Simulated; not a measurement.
# MgAlF5, a composed functional: a self-consistent calculation at fixed positions

Program: an electronic-structure code (development build), plane waves with its own PAW datasets. The cell is a known structure type with other elements put in, at an estimated volume, with no exact symmetry. It was generated, and needn't be a real material.

## Input

Lengths are in Å, energies in eV and positions fractional. Keys for the starting density, mixing and convergence are left out.

```yaml
crystal:
  lattice:
    - [-0.01261238, -0.03743672, 3.50959863]
    - [3.46225054, -3.0219547, 1.77421215]
    - [3.48904298, 3.03878684, -1.80008395]
  atoms:
    - { symbol: Mg, position: [0.033219, 0.990065, 0.026763] }
    - { symbol: Al, position: [0.980183, 0.498714, 0.49903] }
    - { symbol: F, position: [0.97593, 0.757502, 0.734026] }
    - { symbol: F, position: [0.990884, 0.265834, 0.253419] }
    - { symbol: F, position: [0.520125, 0.485453, 0.526652] }
    - { symbol: F, position: [0.727352, 0.790363, 0.201107] }
    - { symbol: F, position: [0.28074, 0.232649, 0.815839] }
kpoints:
  mp_grid: { grid: [6, 4, 4], shift: [0.5, 0.5, 0.5] }
magnetization:
  spin_polarized: false
scf:
  occupations: { method: fermi_dirac, width: 0.0452 }
  lower_state_search: "off"
hamiltonian:
  pseudopotentials: { kind: paw }
  xc: { exchange: rpbe, correlation: lda }
basis:
  ecutwfc: 420
```

## Result

- Free energy: -6601.3105 eV per cell, -943.0444 eV per atom (its zero depends on the PAW datasets)
- Energy extrapolated to zero smearing: -6601.3105 eV per cell
- Valence electrons: 48
- k-points at the start of the run: 48
- Spin: not polarised

Electrons near each atom are the smooth valence density's integral over a sphere (radii in Å: Mg 1.40, Al 1.40, F 0.96). The spheres may overlap, only waves up to 11 Å⁻¹ are summed, and the values aren't ionic charges.

| Atom | Electrons |
|---|---|
| Mg 1 | 10.06 |
| Al 2 | 6.03 |
| F 3 | 6.89 |
| F 4 | 6.92 |
| F 5 | 6.91 |
| F 6 | 6.85 |
| F 7 | 6.85 |

Long-wave Fourier components of the smooth valence density, as its integral over the cell times exp(-iG·r), in electrons:

| h k l | d, Å | Re | Im |
|---|---|---|---|
| 0 0 1 | 4.562 | 4.25 | -0.50 |
| 0 1 0 | 4.541 | 2.52 | -0.26 |
| 0 1 1 | 3.475 | 13.6 | -2.28 |
| 1 0 -1 | 3.142 | 1.02 | -0.46 |
| 1 1 0 | 3.123 | 0.13 | -0.23 |
| 1 1 -1 | 3.060 | 9.13 | -0.43 |
| 0 1 -1 | 3.011 | 14.3 | 1.97 |
| 1 0 0 | 3.004 | 11.0 | 0.50 |
| 1 0 -2 | 2.307 | -12.5 | -0.77 |
| 1 2 0 | 2.287 | -9.33 | -0.07 |
| 0 0 2 | 2.281 | -5.74 | -3.56 |
| 1 -1 -1 | 2.277 | -7.39 | -1.65 |
| 0 2 0 | 2.271 | -6.84 | 4.20 |
| 1 1 1 | 2.268 | -10.7 | -1.17 |

This state isn't known to be the ground state.
